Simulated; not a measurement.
# Li3TbNb2Ge2Ba2Ga2H2, PBE: a self-consistent calculation at fixed positions

Program: an electronic-structure code (development build), plane waves with its own PAW datasets. The cell is a stack of two films. It was generated, and needn't be a real material.

## Input

Lengths are in Å, energies in eV and positions fractional. Keys for the starting density, mixing and convergence are left out.

```yaml
crystal:
  lattice:
    - [4.43323, 0.01506, -0.01998]
    - [0.020891, 6.122958, 0.02984]
    - [-0.052772, 0.056819, 11.667414]
  atoms:
    - { symbol: Li, position: [0.627652, 0.599874, 0.306027] }
    - { symbol: Li, position: [0.640764, 0.275872, 0.066697] }
    - { symbol: Li, position: [0.139197, 0.434928, 0.176544] }
    - { symbol: Tb, position: [0.208608, 0.941078, 0.173855] }
    - { symbol: Nb, position: [0.587515, 0.157477, 0.309329] }
    - { symbol: Nb, position: [0.670976, 0.694714, 0.061166] }
    - { symbol: Ge, position: [0.530705, 0.443122, 0.666761] }
    - { symbol: Ge, position: [0.044917, 0.485764, 0.950221] }
    - { symbol: Ba, position: [0.08073, 0.011981, 0.563381] }
    - { symbol: Ba, position: [0.5905, 0.026716, 0.835228] }
    - { symbol: Ga, position: [0.578472, 0.56054, 0.448872] }
    - { symbol: Ga, position: [0.108711, 0.578903, 0.748843] }
    - { symbol: H, position: [0.558091, 0.855865, 0.449811] }
    - { symbol: H, position: [0.045376, 0.899045, 0.748802] }
kpoints:
  mp_grid: { grid: [4, 3, 2], shift: [0.5, 0.5, 0.0] }
magnetization:
  spin_polarized: false
scf:
  occupations: { method: fermi_dirac }
  lower_state_search: "off"
hamiltonian:
  pseudopotentials: { kind: paw }
  xc: pbe
basis:
  ecutwfc: 420
```

## Result

- Free energy: -47738.2019 eV per cell, -3409.8716 eV per atom (its zero depends on the PAW datasets)
- Energy extrapolated to zero smearing: -47737.7290 eV per cell
- Valence electrons: 130
- k-points at the start of the run: 12
- Spin: not polarised

Electrons near each atom are the smooth valence density's integral over a sphere (radii in Å: Li 1.40, Tb 1.40, Nb 1.40, Ge 1.40, Ba 1.40, Ga 1.40, H 0.66). The spheres may overlap, only waves up to 11 Å⁻¹ are summed, and the values aren't ionic charges.

| Atom | Electrons |
|---|---|
| Li 1 | 4.14 |
| Li 2 | 2.88 |
| Li 3 | 2.78 |
| Tb 4 | 17.05 |
| Nb 5 | 11.14 |
| Nb 6 | 11.29 |
| Ge 7 | 12.96 |
| Ge 8 | 13.01 |
| Ba 9 | 7.39 |
| Ba 10 | 7.42 |
| Ga 11 | 12.18 |
| Ga 12 | 12.12 |
| H 13 | 0.62 |
| H 14 | 0.68 |

Long-wave Fourier components of the smooth valence density, as its integral over the cell times exp(-iG·r), in electrons:

| h k l | d, Å | Re | Im |
|---|---|---|---|
| 0 0 1 | 11.667 | 7.68 | -2.16 |
| 0 1 0 | 6.123 | -17.0 | 8.87 |
| 0 0 2 | 5.833 | -8.44 | -10.8 |
| 0 1 1 | 5.443 | 2.62 | -16.4 |
| 0 1 -1 | 5.400 | 0.70 | 32.5 |
| 1 0 0 | 4.433 | -11.5 | -1.63 |
| 0 1 2 | 4.244 | -5.50 | -0.40 |
| 0 1 -2 | 4.203 | -19.9 | 13.0 |
| 1 0 -1 | 4.157 | 17.1 | -15.6 |
| 1 0 1 | 4.131 | 21.1 | 4.56 |
| 0 0 3 | 3.889 | 2.63 | -9.30 |
| 1 1 0 | 3.602 | 5.49 | -2.91 |
| 1 -1 0 | 3.579 | -1.14 | -16.4 |
| 1 0 -2 | 3.545 | 14.3 | 16.9 |

This state isn't known to be the ground state.
